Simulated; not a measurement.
# RuHf, PBE: a self-consistent calculation at fixed positions

Program: an electronic-structure code (development build), plane waves with its own PAW datasets. The cell matches entry 1523508 of the Crystallography Open Database, at 1.044 times its volume per atom.

## Input

Lengths are in Å, energies in eV and positions fractional. Keys for the starting density, mixing and convergence are left out.

```yaml
crystal:
  lattice:
    - [3.272097, 0.0, 0.0]
    - [0.0, 3.272097, 0.0]
    - [0.0, 0.0, 3.272097]
  atoms:
    - { symbol: Ru, position: [0.5, 0.5, 0.5] }
    - { symbol: Hf, position: [0.0, 0.0, 0.0] }
kpoints:
  mp_grid: { grid: [6, 6, 6], shift: [0.0, 0.0, 0.0] }
magnetization:
  spin_polarized: false
scf:
  occupations: { method: fermi_dirac }
  lower_state_search: "off"
hamiltonian:
  pseudopotentials: { kind: paw }
  xc: pbe
basis:
  ecutwfc: 420
```

## Result

- Free energy: -21601.5400 eV per cell, -10800.7700 eV per atom (its zero depends on the PAW datasets)
- Energy extrapolated to zero smearing: -21601.5249 eV per cell
- Valence electrons: 42
- k-points at the start of the run: 20
- Spin: not polarised

Electrons near each atom are the smooth valence density's integral over a sphere (radii in Å: Ru 1.40, Hf 1.40). The spheres may overlap, only waves up to 11 Å⁻¹ are summed, and the values aren't ionic charges.

| Atom | Electrons |
|---|---|
| Ru 1 | 15.22 |
| Hf 2 | 24.07 |

Long-wave Fourier components of the smooth valence density, as its integral over the cell times exp(-iG·r), in electrons:

| h k l | d, Å | Re | Im |
|---|---|---|---|
| 0 0 1 | 3.272 | 7.92 | 0.00 |
| 0 1 0 | 3.272 | 7.92 | 0.00 |
| 1 0 0 | 3.272 | 7.92 | 0.00 |
| 0 1 1 | 2.314 | 21.3 | 0.00 |
| 0 1 -1 | 2.314 | 21.3 | 0.00 |
| 1 0 1 | 2.314 | 21.3 | 0.00 |
| 1 0 -1 | 2.314 | 21.3 | 0.00 |
| 1 1 0 | 2.314 | 21.3 | 0.00 |
| 1 -1 0 | 2.314 | 21.3 | 0.00 |
| 1 1 1 | 1.889 | 6.17 | 0.00 |
| 1 1 -1 | 1.889 | 6.17 | 0.00 |
| 1 -1 1 | 1.889 | 6.17 | 0.00 |
| 1 -1 -1 | 1.889 | 6.17 | 0.00 |
| 0 0 2 | 1.636 | 13.0 | 0.00 |

This state isn't known to be the ground state.
